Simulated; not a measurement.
# Ca2O4H4, r2SCAN: a self-consistent calculation at fixed positions

Program: an electronic-structure code (development build), plane waves with its own PAW datasets. The cell is a known structure type with other elements put in, at an estimated volume, with no exact symmetry. It was generated, and needn't be a real material.

## Input

Lengths are in Å, energies in eV and positions fractional. Keys for the starting density, mixing and convergence are left out.

```yaml
crystal:
  lattice:
    - [0.04497217, 6.43831157, -0.04683156]
    - [-3.67578434, -0.02597018, 0.00427459]
    - [-0.0058405, -0.0369406, 4.99986963]
  atoms:
    - { symbol: Ca, position: [0.99695, 0.998679, 0.004482] }
    - { symbol: Ca, position: [0.500164, 0.502589, 0.998093] }
    - { symbol: O, position: [0.332239, 0.005103, 0.747067] }
    - { symbol: O, position: [0.836386, 0.499844, 0.748658] }
    - { symbol: O, position: [0.167342, 0.497565, 0.257382] }
    - { symbol: O, position: [0.668706, 0.00427, 0.255236] }
    - { symbol: H, position: [0.335738, 0.998162, 0.55146] }
    - { symbol: H, position: [0.829779, 0.497402, 0.549863] }
    - { symbol: H, position: [0.167015, 0.499617, 0.449163] }
    - { symbol: H, position: [0.66569, 0.994749, 0.446866] }
kpoints:
  mp_grid: { grid: [3, 5, 4], shift: [0.0, 0.0, 0.5] }
magnetization:
  spin_polarized: false
scf:
  occupations: { method: gaussian, width: 0.0295 }
  lower_state_search: "off"
hamiltonian:
  pseudopotentials: { kind: paw }
  xc: r2scan
basis:
  ecutwfc: 500
```

## Result

- Free energy: -5990.7204 eV per cell, -599.0720 eV per atom (its zero depends on the PAW datasets)
- Energy extrapolated to zero smearing: -5990.7204 eV per cell
- Valence electrons: 48
- k-points at the start of the run: 30
- Spin: not polarised

Electrons near each atom are the smooth valence density's integral over a sphere (radii in Å: Ca 1.40, O 0.95, H 0.66). The spheres may overlap, only waves up to 11 Å⁻¹ are summed, and the values aren't ionic charges.

| Atom | Electrons |
|---|---|
| Ca 1 | 8.39 |
| Ca 2 | 8.38 |
| O 3 | 5.83 |
| O 4 | 5.82 |
| O 5 | 5.85 |
| O 6 | 5.85 |
| H 7 | 1.02 |
| H 8 | 0.98 |
| H 9 | 1.07 |
| H 10 | 1.07 |

Long-wave Fourier components of the smooth valence density, as the integral over the cell of the density times exp(-iG·r), in electrons:

| h k l | d, Å | Re | Im |
|---|---|---|---|
| 1 0 0 | 6.437 | 0.15 | 0.12 |
| 0 0 1 | 5.000 | 11.9 | -0.13 |
| 1 0 -1 | 3.977 | -0.11 | 0.44 |
| 1 0 1 | 3.921 | 0.10 | 0.05 |
| 0 1 0 | 3.675 | 0.00 | -0.21 |
| 2 0 0 | 3.219 | 1.19 | 0.34 |
| 1 -1 0 | 3.211 | 1.33 | 0.15 |
| 1 1 0 | 3.173 | 1.14 | 0.22 |
| 0 1 1 | 2.964 | -0.02 | -0.08 |
| 0 1 -1 | 2.958 | 0.05 | 0.37 |
| 2 0 -1 | 2.724 | 26.8 | 0.24 |
| 1 -1 -1 | 2.713 | -3.96 | -0.03 |
| 1 -1 1 | 2.691 | 26.6 | -0.10 |
| 2 0 1 | 2.688 | -3.85 | 0.52 |

This state isn't known to be the ground state.
